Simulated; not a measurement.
# Tm2, PBE: a self-consistent calculation at fixed positions

Program: an electronic-structure code (development build), plane waves with its own PAW datasets. The cell matches entry 1540058 of the Crystallography Open Database, at 0.992 times its volume per atom.

## Input

Lengths are in Å, energies in eV and positions fractional. Keys for the starting density, mixing and convergence are left out.

```yaml
crystal:
  lattice:
    - [1.766337, 3.059384, 0.0]
    - [-1.766337, 3.059384, 0.0]
    - [0.0, 0.0, 5.555191]
  atoms:
    - { symbol: Tm, position: [0.3333, 0.3334, 0.25] }
    - { symbol: Tm, position: [0.6666, 0.6667, 0.75] }
kpoints:
  mp_grid: { grid: [6, 6, 3], shift: [0.0, 0.0, 0.0] }
magnetization:
  spin_polarized: false
scf:
  occupations: { method: fermi_dirac }
  lower_state_search: "off"
hamiltonian:
  pseudopotentials: { kind: paw }
  xc: pbe
basis:
  ecutwfc: 420
```

## Result

- Free energy: -25822.8348 eV per cell, -12911.4174 eV per atom (its zero depends on the PAW datasets)
- Energy extrapolated to zero smearing: -25822.4843 eV per cell
- Valence electrons: 46
- k-points at the start of the run: 26
- Spin: not polarised

Electrons near each atom are the smooth valence density's integral over a sphere (radii in Å: Tm 1.40). The spheres may overlap, only waves up to 11 Å⁻¹ are summed, and the values aren't ionic charges.

| Atom | Electrons |
|---|---|
| Tm 1 | 20.97 |
| Tm 2 | 20.97 |

Long-wave Fourier components of the smooth valence density, as its integral over the cell times exp(-iG·r), in electrons:

| h k l | d, Å | Re | Im |
|---|---|---|---|
| 0 1 0 | 3.059 | -15.9 | 0.00 |
| 1 0 0 | 3.059 | -15.9 | 0.00 |
| 1 1 0 | 3.059 | -15.9 | 0.00 |
| 0 0 2 | 2.778 | -30.1 | 0.00 |
| 0 1 1 | 2.680 | -25.5 | 0.01 |
| 0 1 -1 | 2.680 | 25.5 | -0.01 |
| 1 0 1 | 2.680 | -25.5 | -0.01 |
| 1 0 -1 | 2.680 | 25.5 | 0.01 |
| 1 1 1 | 2.680 | 25.5 | 0.00 |
| 1 1 -1 | 2.680 | -25.5 | 0.00 |
| 1 0 2 | 2.057 | 12.0 | 0.00 |
| 1 0 -2 | 2.057 | 12.0 | 0.00 |
| 0 1 2 | 2.057 | 12.0 | 0.00 |
| 0 1 -2 | 2.057 | 12.0 | 0.00 |

This state isn't known to be the ground state.
